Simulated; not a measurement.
# BiLi2, PBE: a self-consistent calculation at fixed positions

Program: an electronic-structure code (development build), plane waves with its own PAW datasets. The cell is a crystal's, with a point defect. It was generated, and needn't be a real material.

## Input

Lengths are in Å, energies in eV and positions fractional. Keys for the starting density, mixing and convergence are left out.

```yaml
crystal:
  lattice:
    - [0.036114, 3.235097, 3.181099]
    - [3.20962, 0.027043, 3.190171]
    - [3.204948, 3.239497, 0.031715]
  atoms:
    - { symbol: Bi, position: [0.095286, 0.956418, 0.999328] }
    - { symbol: Li, position: [0.656429, 0.521184, 0.394221] }
    - { symbol: Li, position: [0.307546, 0.179765, 0.23032] }
kpoints:
  mp_grid: { grid: [5, 5, 5], shift: [0.0, 0.5, 0.5] }
magnetization:
  spin_polarized: false
scf:
  occupations: { method: fermi_dirac, width: 0.0118 }
  lower_state_search: "off"
hamiltonian:
  pseudopotentials: { kind: paw }
  xc: pbe
basis:
  ecutwfc: 420
```

## Result

- Free energy: -12806.4199 eV per cell, -4268.8066 eV per atom (its zero depends on the PAW datasets)
- Energy extrapolated to zero smearing: -12806.4195 eV per cell
- Valence electrons: 21
- k-points at the start of the run: 63
- Spin: not polarised

Electrons near each atom are the smooth valence density's integral over a sphere (radii in Å: Bi 1.40, Li 1.40). The spheres may overlap, only waves up to 11 Å⁻¹ are summed, and the values aren't ionic charges.

| Atom | Electrons |
|---|---|
| Bi 1 | 12.91 |
| Li 2 | 2.60 |
| Li 3 | 2.94 |

Long-wave Fourier components of the smooth valence density, as its integral over the cell times exp(-iG·r), in electrons:

| h k l | d, Å | Re | Im |
|---|---|---|---|
| 1 1 1 | 3.725 | 6.88 | -0.14 |
| 0 1 0 | 3.683 | 8.12 | 1.04 |
| 0 0 1 | 3.675 | 8.27 | -3.27 |
| 1 0 0 | 3.669 | 6.11 | -5.64 |
| 1 0 1 | 3.224 | 6.93 | -4.88 |
| 0 1 1 | 3.189 | 8.08 | 2.23 |
| 1 1 0 | 3.170 | 6.76 | -4.50 |
| 1 1 2 | 2.278 | 8.17 | -0.83 |
| 2 1 1 | 2.268 | 4.99 | -6.05 |
| 1 2 1 | 2.263 | 7.86 | -0.19 |
| 1 -1 0 | 2.256 | 5.60 | -6.45 |
| 0 1 -1 | 2.252 | 7.76 | 0.79 |
| 1 0 -1 | 2.234 | 5.65 | -5.32 |
| 2 1 2 | 1.950 | 1.40 | -3.65 |

This state isn't known to be the ground state.
